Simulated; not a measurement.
# Si4Ge2, PBE0: a self-consistent calculation at fixed positions

Program: an electronic-structure code (development build), plane waves with its own PAW datasets. The cell is a known structure type with other elements put in, then strained and with its atoms displaced. It was generated, and needn't be a real material.

## Input

Lengths are in Å, energies in eV and positions fractional. Keys for the starting density, mixing and convergence are left out.

```yaml
crystal:
  lattice:
    - [-0.014088, 3.646957, -0.022445]
    - [3.633097, -0.014088, 0.011612]
    - [1.789424, 1.855248, -6.26832]
  atoms:
    - { symbol: Si, position: [0.404278, 0.41804, 0.160963] }
    - { symbol: Si, position: [0.156887, 0.654419, 0.676263] }
    - { symbol: Si, position: [0.360141, 0.805783, 0.311961] }
    - { symbol: Si, position: [0.591349, 0.564172, 0.840175] }
    - { symbol: Ge, position: [0.008642, 0.020151, 0.986573] }
    - { symbol: Ge, position: [0.789719, 0.254337, 0.499668] }
kpoints:
  mp_grid: { grid: [3, 3, 2], shift: [0, 0, 0] }
magnetization:
  spin_polarized: false
scf:
  occupations: { method: fermi_dirac, width: 0.0168 }
hamiltonian:
  pseudopotentials: { kind: paw }
  xc: pbe0
basis:
  ecutwfc: 420
```

## Result

The hybrid ran on the mesh above. Its free energy and density were then corrected to a 5×5×3 mesh, by adding the change that a PBE run showed between the two meshes.

- Free energy: -11129.7600 eV per cell, -1854.9600 eV per atom (its zero depends on the PAW datasets)
- Valence electrons: 44
- k-points at the start of the run: 10
- Spin: not polarised

Electrons near each atom are the smooth valence density's integral over a sphere (radii in Å: Si 1.40, Ge 1.40). The spheres may overlap, only waves up to 11 Å⁻¹ are summed, and the values aren't ionic charges.

| Atom | Electrons |
|---|---|
| Si 1 | 4.47 |
| Si 2 | 4.17 |
| Si 3 | 4.20 |
| Si 4 | 4.41 |
| Ge 5 | 13.06 |
| Ge 6 | 12.94 |

Long-wave Fourier components of the smooth valence density, as its integral over the cell times exp(-iG·r), in electrons:

| h k l | d, Å | Re | Im |
|---|---|---|---|
| 0 0 1 | 6.263 | 0.70 | 0.93 |
| 1 0 1 | 3.513 | 4.95 | -7.03 |
| 0 1 0 | 3.495 | 6.81 | -9.10 |
| 1 0 0 | 3.490 | 10.2 | 6.98 |
| 0 1 1 | 3.483 | 8.34 | 7.42 |
| 0 0 2 | 3.131 | 16.9 | 1.58 |
| 1 0 2 | 2.763 | 11.1 | 10.2 |
| 0 1 -1 | 2.749 | 9.02 | 7.34 |
| 0 1 2 | 2.732 | 9.02 | -9.21 |
| 1 0 -1 | 2.730 | 6.81 | -10.5 |
| 1 -1 0 | 2.584 | 0.30 | 2.76 |
| 1 1 1 | 2.564 | 0.36 | 1.41 |
| 1 -1 1 | 2.400 | 17.6 | -0.63 |
| 1 -1 -1 | 2.377 | 16.9 | -2.00 |

This state isn't known to be the ground state.
